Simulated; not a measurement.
# ErIr, a composed functional: a self-consistent calculation at fixed positions

Program: an electronic-structure code (development build), plane waves with its own PAW datasets. The cell is a known structure type with other elements put in, at an estimated volume. It was generated, and needn't be a real material.

## Input

Lengths are in Å, energies in eV and positions fractional. Keys for the starting density, mixing and convergence are left out.

```yaml
crystal:
  lattice:
    - [3.407937, 0.0, 0.0]
    - [0.0, 3.407937, 0.0]
    - [0.0, 0.0, 3.407937]
  atoms:
    - { symbol: Er, position: [0.5, 0.5, 0.5] }
    - { symbol: Ir, position: [0.0, 0.0, 0.0] }
kpoints:
  mp_grid: { grid: [5, 5, 5], shift: [0.0, 0.0, 0.0] }
magnetization:
  spin_polarized: false
scf:
  occupations: { method: tetrahedron }
  lower_state_search: "off"
hamiltonian:
  pseudopotentials: { kind: paw }
  xc: { exchange: { pbe: 0.61, slater: 0.39 }, correlation: lyp }
basis:
  ecutwfc: 420
```

## Result

- Free energy: -23739.1834 eV per cell, -11869.5917 eV per atom (its zero depends on the PAW datasets)
- Valence electrons: 39
- k-points at the start of the run: 10
- Spin: not polarised

Electrons near each atom are the smooth valence density's integral over a sphere (radii in Å: Er 1.40, Ir 1.40). The spheres may overlap, only waves up to 11 Å⁻¹ are summed, and the values aren't ionic charges.

| Atom | Electrons |
|---|---|
| Er 1 | 20.20 |
| Ir 2 | 15.88 |

Long-wave Fourier components of the smooth valence density, as its integral over the cell times exp(-iG·r), in electrons:

| h k l | d, Å | Re | Im |
|---|---|---|---|
| 0 0 1 | 3.408 | -4.51 | 0.00 |
| 0 1 0 | 3.408 | -4.51 | 0.00 |
| 1 0 0 | 3.408 | -4.51 | 0.00 |
| 0 1 1 | 2.410 | 20.0 | 0.00 |
| 0 1 -1 | 2.410 | 20.0 | 0.00 |
| 1 0 1 | 2.410 | 20.0 | 0.00 |
| 1 0 -1 | 2.410 | 20.0 | 0.00 |
| 1 1 0 | 2.410 | 20.0 | 0.00 |
| 1 -1 0 | 2.410 | 20.0 | 0.00 |
| 1 1 1 | 1.968 | -4.57 | 0.00 |
| 1 1 -1 | 1.968 | -4.57 | 0.00 |
| 1 -1 1 | 1.968 | -4.57 | 0.00 |
| 1 -1 -1 | 1.968 | -4.57 | 0.00 |
| 0 0 2 | 1.704 | 12.2 | 0.00 |

This state isn't known to be the ground state.
